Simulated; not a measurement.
# Br4S4Sb4, PBE: a self-consistent calculation at fixed positions

Program: an electronic-structure code (development build), plane waves with its own PAW datasets. The cell is strained, with displaced atoms. It was generated, and needn't be a real material.

## Input

Lengths are in Å, energies in eV and positions fractional. Keys for the starting density, mixing and convergence are left out.

```yaml
crystal:
  lattice:
    - [8.174411, -0.069418, -0.080465]
    - [-0.082337, 9.77744, -0.011651]
    - [-0.038707, -0.004725, 3.858048]
  atoms:
    - { symbol: Br, position: [0.514864, 0.824183, 0.245836] }
    - { symbol: Br, position: [0.494653, 0.176495, 0.755634] }
    - { symbol: Br, position: [0.009526, 0.676733, 0.252162] }
    - { symbol: Br, position: [0.985166, 0.322586, 0.741289] }
    - { symbol: S, position: [0.836197, 0.043486, 0.250636] }
    - { symbol: S, position: [0.162341, 0.949876, 0.747883] }
    - { symbol: S, position: [0.343241, 0.451505, 0.243673] }
    - { symbol: S, position: [0.657873, 0.543873, 0.745315] }
    - { symbol: Sb, position: [0.12017, 0.131743, 0.246355] }
    - { symbol: Sb, position: [0.878809, 0.864052, 0.744496] }
    - { symbol: Sb, position: [0.629199, 0.365342, 0.25887] }
    - { symbol: Sb, position: [0.378958, 0.633881, 0.760096] }
kpoints:
  mp_grid: { grid: [3, 2, 5], shift: [0.0, 0.0, 0.0] }
magnetization:
  spin_polarized: false
scf:
  occupations: { method: fermi_dirac }
  lower_state_search: "off"
hamiltonian:
  pseudopotentials: { kind: paw }
  xc: pbe
basis:
  ecutwfc: 420
```

## Result

- Free energy: -40683.8059 eV per cell, -3390.3172 eV per atom (its zero depends on the PAW datasets)
- Energy extrapolated to zero smearing: -40683.8058 eV per cell
- Valence electrons: 112
- k-points at the start of the run: 16
- Spin: not polarised

Electrons near each atom are the smooth valence density's integral over a sphere (radii in Å: Br 1.40, S 1.32, Sb 1.40). The spheres may overlap, only waves up to 11 Å⁻¹ are summed, and the values aren't ionic charges.

| Atom | Electrons |
|---|---|
| Br 1 | 6.05 |
| Br 2 | 6.05 |
| Br 3 | 6.05 |
| Br 4 | 6.04 |
| S 5 | 5.34 |
| S 6 | 5.34 |
| S 7 | 5.33 |
| S 8 | 5.37 |
| Sb 9 | 12.93 |
| Sb 10 | 12.96 |
| Sb 11 | 12.95 |
| Sb 12 | 12.95 |

Long-wave Fourier components of the smooth valence density, as its integral over the cell times exp(-iG·r), in electrons:

| h k l | d, Å | Re | Im |
|---|---|---|---|
| 0 1 0 | 9.776 | 0.10 | 0.24 |
| 1 0 0 | 8.172 | 0.20 | 1.18 |
| 1 -1 0 | 6.323 | 23.8 | -0.35 |
| 1 1 0 | 6.218 | 25.0 | -0.27 |
| 0 2 0 | 4.888 | -2.89 | 0.44 |
| 1 -2 0 | 4.227 | 23.7 | -0.80 |
| 1 2 0 | 4.164 | -24.0 | -0.18 |
| 2 0 0 | 4.086 | 11.7 | -0.21 |
| 0 0 1 | 3.857 | -0.09 | -0.01 |
| 2 -1 0 | 3.793 | 25.5 | -1.18 |
| 2 1 0 | 3.748 | -24.6 | 0.10 |
| 0 1 -1 | 3.591 | 20.2 | 0.78 |
| 0 1 1 | 3.585 | -20.1 | 0.18 |
| 1 0 -1 | 3.515 | -1.08 | -0.99 |

This state isn't known to be the ground state.
